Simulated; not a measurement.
# Y2Cu2O4, r2SCAN: a self-consistent calculation at fixed positions

Program: an electronic-structure code (development build), plane waves with its own PAW datasets. The cell is a known structure type with other elements put in, then strained and with its atoms displaced. It was generated, and needn't be a real material.

## Input

Lengths are in Å, energies in eV and positions fractional. Keys for the starting density, mixing and convergence are left out.

```yaml
crystal:
  lattice:
    - [3.520154, 0.043452, 0.054467]
    - [-1.722447, 2.965457, -0.037977]
    - [0.192656, -0.043879, 11.634708]
  atoms:
    - { symbol: "Y", position: [0.993806, 0.988307, 0.001731] }
    - { symbol: "Y", position: [0.971752, 0.983029, 0.503713] }
    - { symbol: Cu, position: [0.31398, 0.658182, 0.25548] }
    - { symbol: Cu, position: [0.678883, 0.320767, 0.748464] }
    - { symbol: O, position: [0.320862, 0.649259, 0.082334] }
    - { symbol: O, position: [0.699187, 0.350422, 0.58401] }
    - { symbol: O, position: [0.320948, 0.627339, 0.417889] }
    - { symbol: O, position: [0.653245, 0.315811, 0.911745] }
kpoints:
  mp_grid: { grid: [6, 6, 2], shift: [0.5, 0.0, 0.0] }
magnetization:
  spin_polarized: false
scf:
  occupations: { method: fermi_dirac }
  lower_state_search: "off"
hamiltonian:
  pseudopotentials: { kind: paw }
  xc: r2scan
basis:
  ecutwfc: 500
```

## Result

- Free energy: -23265.8080 eV per cell, -2908.2260 eV per atom (its zero depends on the PAW datasets)
- Energy extrapolated to zero smearing: -23265.8080 eV per cell
- Valence electrons: 84
- k-points at the start of the run: 36
- Spin: not polarised

Electrons near each atom are the smooth valence density's integral over a sphere (radii in Å: Y 1.40, Cu 1.40, O 0.95). The spheres may overlap, only waves up to 11 Å⁻¹ are summed, and the values aren't ionic charges.

| Atom | Electrons |
|---|---|
| Y 1 | 9.12 |
| Y 2 | 9.21 |
| Cu 3 | 18.51 |
| Cu 4 | 18.65 |
| O 5 | 5.77 |
| O 6 | 5.81 |
| O 7 | 5.78 |
| O 8 | 5.76 |

Long-wave Fourier components of the smooth valence density, as the integral over the cell of the density times exp(-iG·r), in electrons:

| h k l | d, Å | Re | Im |
|---|---|---|---|
| 0 0 1 | 11.630 | -0.90 | 0.40 |
| 0 0 2 | 5.815 | -6.59 | 0.44 |
| 0 0 3 | 3.877 | 1.68 | 0.14 |
| 1 0 0 | 3.065 | -9.50 | 0.73 |
| 1 -1 0 | 2.998 | -15.5 | 1.65 |
| 0 1 0 | 2.986 | -14.1 | -0.91 |
| 1 0 1 | 2.982 | -35.3 | -1.63 |
| 1 0 -1 | 2.947 | 33.8 | -0.27 |
| 1 -1 1 | 2.926 | 31.1 | -2.84 |
| 0 0 4 | 2.908 | 29.7 | -2.39 |
| 0 1 -1 | 2.898 | -30.7 | -2.74 |
| 0 1 1 | 2.887 | 33.6 | 1.81 |
| 1 -1 -1 | 2.882 | -30.6 | 0.53 |
| 1 0 2 | 2.739 | 18.8 | -0.74 |

This state isn't known to be the ground state.
